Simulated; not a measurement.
# Fe2B2O6, BLYP: a self-consistent calculation at fixed positions

Program: an electronic-structure code (development build), plane waves with its own PAW datasets. The cell is a slab in vacuum. It was generated, and needn't be a real material.

## Input

Lengths are in Å, energies in eV and positions fractional. Keys for the starting density, mixing and convergence are left out.

```yaml
crystal:
  lattice:
    - [5.315254, 0.0, 0.0]
    - [-0.162639, -4.624269, 0.0]
    - [0.0, 0.0, 11.933489]
  atoms:
    - { symbol: Fe, position: [0.122443, 0.815251, 0.097318] }
    - { symbol: Fe, position: [0.633862, 0.320825, 0.10184] }
    - { symbol: B, position: [0.053481, 0.359602, 0.235431] }
    - { symbol: B, position: [0.556217, 0.850111, 0.243913] }
    - { symbol: O, position: [0.808465, 0.68697, 0.045117] }
    - { symbol: O, position: [0.069932, 0.614856, 0.244513] }
    - { symbol: O, position: [0.940456, 0.167384, 0.159847] }
    - { symbol: O, position: [0.449037, 0.971199, 0.161474] }
    - { symbol: O, position: [0.555509, 0.545278, 0.240345] }
    - { symbol: O, position: [0.314415, 0.499827, 0.040336] }
kpoints:
  mp_grid: { grid: [4, 4, 1], shift: [0.0, 0.0, 0.0] }
magnetization:
  spin_polarized: false
scf:
  occupations: { method: fermi_dirac, width: 0.0673 }
  lower_state_search: "off"
hamiltonian:
  pseudopotentials: { kind: paw }
  xc: blyp
basis:
  ecutwfc: 420
```

## Result

- Free energy: -12699.1415 eV per cell, -1269.9142 eV per atom (its zero depends on the PAW datasets)
- Energy extrapolated to zero smearing: -12699.0628 eV per cell
- Valence electrons: 74
- k-points at the start of the run: 10
- Spin: not polarised

Electrons near each atom are the smooth valence density's integral over a sphere (radii in Å: Fe 1.40, B 1.15, O 0.95). The spheres may overlap, only waves up to 11 Å⁻¹ are summed, and the values aren't ionic charges.

| Atom | Electrons |
|---|---|
| Fe 1 | 16.05 |
| Fe 2 | 15.86 |
| B 3 | 5.04 |
| B 4 | 4.46 |
| O 5 | 5.50 |
| O 6 | 5.97 |
| O 7 | 5.83 |
| O 8 | 5.93 |
| O 9 | 5.72 |
| O 10 | 5.45 |

Long-wave Fourier components of the smooth valence density, as its integral over the cell times exp(-iG·r), in electrons:

| h k l | d, Å | Re | Im |
|---|---|---|---|
| 0 0 1 | 11.934 | 43.8 | -48.6 |
| 0 0 2 | 5.967 | -1.86 | -44.6 |
| 1 0 0 | 5.312 | 0.19 | 0.66 |
| 1 0 1 | 4.853 | 1.14 | 0.69 |
| 1 0 -1 | 4.853 | -0.14 | 0.43 |
| 0 1 0 | 4.624 | -9.53 | 6.74 |
| 0 1 1 | 4.312 | -0.54 | 8.10 |
| 0 1 -1 | 4.312 | -7.02 | -1.66 |
| 0 0 3 | 3.978 | -13.0 | -19.5 |
| 1 0 2 | 3.967 | 2.10 | -0.47 |
| 1 0 -2 | 3.967 | -0.49 | 0.27 |
| 0 1 2 | 3.655 | -0.97 | -0.63 |
| 0 1 -2 | 3.655 | -0.01 | 3.03 |
| 1 -1 0 | 3.550 | -8.38 | -16.4 |

This state isn't known to be the ground state.
